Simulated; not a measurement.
# Bi2O9PbNb2, PBE: a self-consistent calculation at fixed positions

Program: an electronic-structure code (development build), plane waves with its own PAW datasets. The cell is disordered. It was generated, and needn't be a real material.

## Input

Lengths are in Å, energies in eV and positions fractional. Keys for the starting density, mixing and convergence are left out.

```yaml
crystal:
  lattice:
    - [5.68996, 0.832028, -0.146056]
    - [0.887771, 6.2674, 0.002196]
    - [-0.575731, 0.069015, 6.004815]
  atoms:
    - { symbol: Bi, position: [0.012358, 0.55004, 0.019948] }
    - { symbol: Bi, position: [0.119151, 0.734729, 0.476806] }
    - { symbol: O, position: [0.763163, 0.701214, 0.663694] }
    - { symbol: O, position: [0.856221, 0.95994, 0.740208] }
    - { symbol: Pb, position: [0.466749, 0.026187, 0.483679] }
    - { symbol: O, position: [0.256707, 0.805802, 0.953614] }
    - { symbol: O, position: [0.269636, 0.138673, 0.910165] }
    - { symbol: Nb, position: [0.615708, 0.296466, 0.08958] }
    - { symbol: Nb, position: [0.943763, 0.298491, 0.570571] }
    - { symbol: O, position: [0.592259, 0.622417, 0.377791] }
    - { symbol: O, position: [0.686564, 0.822877, 0.188436] }
    - { symbol: O, position: [0.454574, 0.39982, 0.607049] }
    - { symbol: O, position: [0.118067, 0.176672, 0.195201] }
    - { symbol: O, position: [0.587323, 0.939135, 0.888686] }
kpoints:
  mp_grid: { grid: [4, 3, 3], shift: [0.0, 0.0, 0.0] }
magnetization:
  spin_polarized: false
scf:
  occupations: { method: fermi_dirac }
  lower_state_search: "off"
hamiltonian:
  pseudopotentials: { kind: paw }
  xc: pbe
basis:
  ecutwfc: 420
```

## Result

- Free energy: -50882.0028 eV per cell, -3634.4288 eV per atom (its zero depends on the PAW datasets)
- Energy extrapolated to zero smearing: -50881.8098 eV per cell
- Valence electrons: 124
- k-points at the start of the run: 19
- Spin: not polarised

Electrons near each atom are the smooth valence density's integral over a sphere (radii in Å: Bi 1.40, O 0.95, Pb 1.40, Nb 1.40). The spheres may overlap, only waves up to 11 Å⁻¹ are summed, and the values aren't ionic charges.

| Atom | Electrons |
|---|---|
| Bi 1 | 12.67 |
| Bi 2 | 12.61 |
| O 3 | 5.45 |
| O 4 | 5.41 |
| Pb 5 | 11.96 |
| O 6 | 5.29 |
| O 7 | 5.32 |
| Nb 8 | 10.71 |
| Nb 9 | 10.81 |
| O 10 | 5.36 |
| O 11 | 5.38 |
| O 12 | 5.40 |
| O 13 | 5.41 |
| O 14 | 5.31 |

Long-wave Fourier components of the smooth valence density, as its integral over the cell times exp(-iG·r), in electrons:

| h k l | d, Å | Re | Im |
|---|---|---|---|
| 0 1 0 | 6.070 | 3.01 | 4.19 |
| 0 0 1 | 5.987 | -5.36 | 2.07 |
| 1 0 0 | 5.477 | 1.94 | 3.35 |
| 1 1 0 | 4.800 | -15.4 | 1.83 |
| 0 1 1 | 4.335 | -3.09 | 0.48 |
| 1 0 -1 | 4.313 | 3.69 | -4.13 |
| 0 1 -1 | 4.194 | -1.09 | -9.76 |
| 1 1 -1 | 3.903 | -1.15 | 4.79 |
| 1 0 1 | 3.815 | 0.86 | 3.40 |
| 1 1 1 | 3.605 | -10.5 | 1.54 |
| 1 -1 0 | 3.591 | -11.1 | -7.82 |
| 1 -1 -1 | 3.225 | -0.86 | -3.52 |
| 1 2 0 | 3.046 | -19.6 | -5.98 |
| 0 2 0 | 3.035 | -9.99 | -0.17 |

This state isn't known to be the ground state.
